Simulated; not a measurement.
# TeTb, r2SCAN +U: a self-consistent calculation at fixed positions

Program: an electronic-structure code (development build), plane waves with its own PAW datasets. The cell is a known structure type with other elements put in, then strained and with its atoms displaced. It was generated, and needn't be a real material.

## Input

Lengths are in Å, energies in eV and positions fractional. Keys for the starting density, mixing and convergence are left out.

```yaml
crystal:
  lattice:
    - [-0.014453, 3.173242, 3.163856]
    - [3.182992, -0.003446, 3.152848]
    - [3.184391, 3.163633, -0.004845]
  atoms:
    - { symbol: Te, position: [0.478358, 0.480172, 0.522601] }
    - { symbol: Tb, position: [0.918807, 0.009714, 0.965589], spin: 6.0 }
kpoints:
  mp_grid: { grid: [5, 5, 5], shift: [0.0, 0.0, 0.0] }
magnetization:
  spin_polarized: true
scf:
  occupations: { method: gaussian, width: 0.0677 }
hamiltonian:
  pseudopotentials: { kind: paw }
  xc: r2scan
  hubbard:
    projectors: all-electron-ortho-atomic
    sites: [{ species: Tb, l: f, u: 7.74, j: 0.75 }]
basis:
  ecutwfc: 500
```

## Result

- Free energy: -16954.1536 eV per cell, -8477.0768 eV per atom (its zero depends on the PAW datasets)
- Energy extrapolated to zero smearing: -16954.1519 eV per cell
- Valence electrons: 35
- k-points at the start of the run: 63
- Spin: collinear
- Total spin moment of the cell: about 6.5 μB

Electrons near each atom are the smooth valence density's integral over a sphere (radii in Å: Te 1.40, Tb 1.40). The spheres may overlap, only waves up to 11 Å⁻¹ are summed, and the values aren't ionic charges. The spin moments are the program's own, from other spheres that don't overlap.

| Atom | Electrons | Spin moment, μB |
|---|---|---|
| Te 1 | 14.29 | -0.04 |
| Tb 2 | 16.68 | 6.20 |

Eigenvalues of the Hubbard occupation matrices (spin up; spin down):

- Tb 2 4f: 1.00 1.00 1.00 1.00 1.00 1.00 1.00; 0.00 0.00 0.00 0.00 0.00 0.01 1.00

Long-wave Fourier components of the smooth valence density, as the integral over the cell of the density times exp(-iG·r), in electrons:

| h k l | d, Å | Re | Im |
|---|---|---|---|
| 1 0 0 | 3.678 | 0.51 | 4.95 |
| 0 0 1 | 3.664 | 1.89 | 4.41 |
| 0 1 0 | 3.661 | 2.14 | -2.18 |
| 1 1 1 | 3.656 | -0.64 | 6.83 |
| 0 1 1 | 3.191 | 21.7 | 1.69 |
| 1 0 1 | 3.170 | 18.7 | 7.87 |
| 1 1 0 | 3.161 | 20.2 | 7.70 |
| 1 -1 0 | 2.253 | 14.3 | 4.82 |
| 1 0 -1 | 2.251 | 15.1 | 4.45 |
| 1 1 2 | 2.244 | 12.5 | 6.58 |
| 2 1 1 | 2.240 | 10.0 | 9.78 |
| 1 2 1 | 2.240 | 13.9 | 6.63 |
| 0 1 -1 | 2.236 | 15.0 | -0.56 |
| 1 -1 -1 | 1.927 | 1.22 | 1.71 |

This state isn't known to be the ground state. An open f shell has many self-consistent states, and a run often ends in a higher one.
